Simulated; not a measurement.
# InHGeRe, PBE0: a self-consistent calculation at fixed positions

Program: an electronic-structure code (development build), plane waves with its own PAW datasets. The cell is a known structure type with other elements put in, at an estimated volume. It was generated, and needn't be a real material.

## Input

Lengths are in Å, energies in eV and positions fractional. Keys for the starting density, mixing and convergence are left out.

```yaml
crystal:
  lattice:
    - [2.003364, 3.469924, 0.0]
    - [-2.003364, 3.469924, 0.0]
    - [0.0, 0.0, 4.632801]
  atoms:
    - { symbol: In, position: [0.6667, 0.6666, 0.5652] }
    - { symbol: H, position: [0.6667, 0.6666, 0.9293] }
    - { symbol: Ge, position: [0.3333, 0.3334, 0.4243] }
    - { symbol: Re, position: [0.0, 0.0, 0.0] }
kpoints:
  mp_grid: { grid: [3, 3, 3], shift: [0, 0, 0] }
magnetization:
  spin_polarized: false
scf:
  occupations: { method: fermi_dirac }
hamiltonian:
  pseudopotentials: { kind: paw }
  xc: pbe0
basis:
  ecutwfc: 420
```

## Result

The hybrid ran on the mesh above. Its free energy and density were then corrected to a 5×5×4 mesh, by adding the change that a PBE run showed between the two meshes.

- Free energy: -20771.6690 eV per cell, -5192.9172 eV per atom (its zero depends on the PAW datasets)
- Valence electrons: 43
- k-points at the start of the run: 10
- Spin: not polarised

Electrons near each atom are the smooth valence density's integral over a sphere (radii in Å: In 1.40, H 0.66, Ge 1.40, Re 1.40). The spheres may overlap, only waves up to 11 Å⁻¹ are summed, and the values aren't ionic charges.

| Atom | Electrons |
|---|---|
| In 1 | 11.93 |
| H 2 | 0.63 |
| Ge 3 | 13.18 |
| Re 4 | 13.17 |

Long-wave Fourier components of the smooth valence density, as its integral over the cell times exp(-iG·r), in electrons:

| h k l | d, Å | Re | Im |
|---|---|---|---|
| 0 0 1 | 4.633 | -7.42 | -1.03 |
| 0 1 0 | 3.470 | -0.38 | -1.11 |
| 1 1 0 | 3.470 | -0.37 | 1.11 |
| 1 0 0 | 3.470 | -0.37 | -1.11 |
| 0 1 1 | 2.777 | 8.23 | 2.56 |
| 0 1 -1 | 2.777 | 20.7 | 1.41 |
| 1 1 1 | 2.777 | 20.8 | -1.41 |
| 1 1 -1 | 2.777 | 8.22 | -2.56 |
| 1 0 1 | 2.777 | 8.22 | 2.56 |
| 1 0 -1 | 2.777 | 20.8 | 1.41 |
| 0 0 2 | 2.316 | 14.8 | 2.80 |
| 1 2 0 | 2.003 | 17.1 | 0.00 |
| 1 -1 0 | 2.003 | 17.1 | 0.00 |
| 2 1 0 | 2.003 | 17.1 | 0.00 |

This state isn't known to be the ground state.
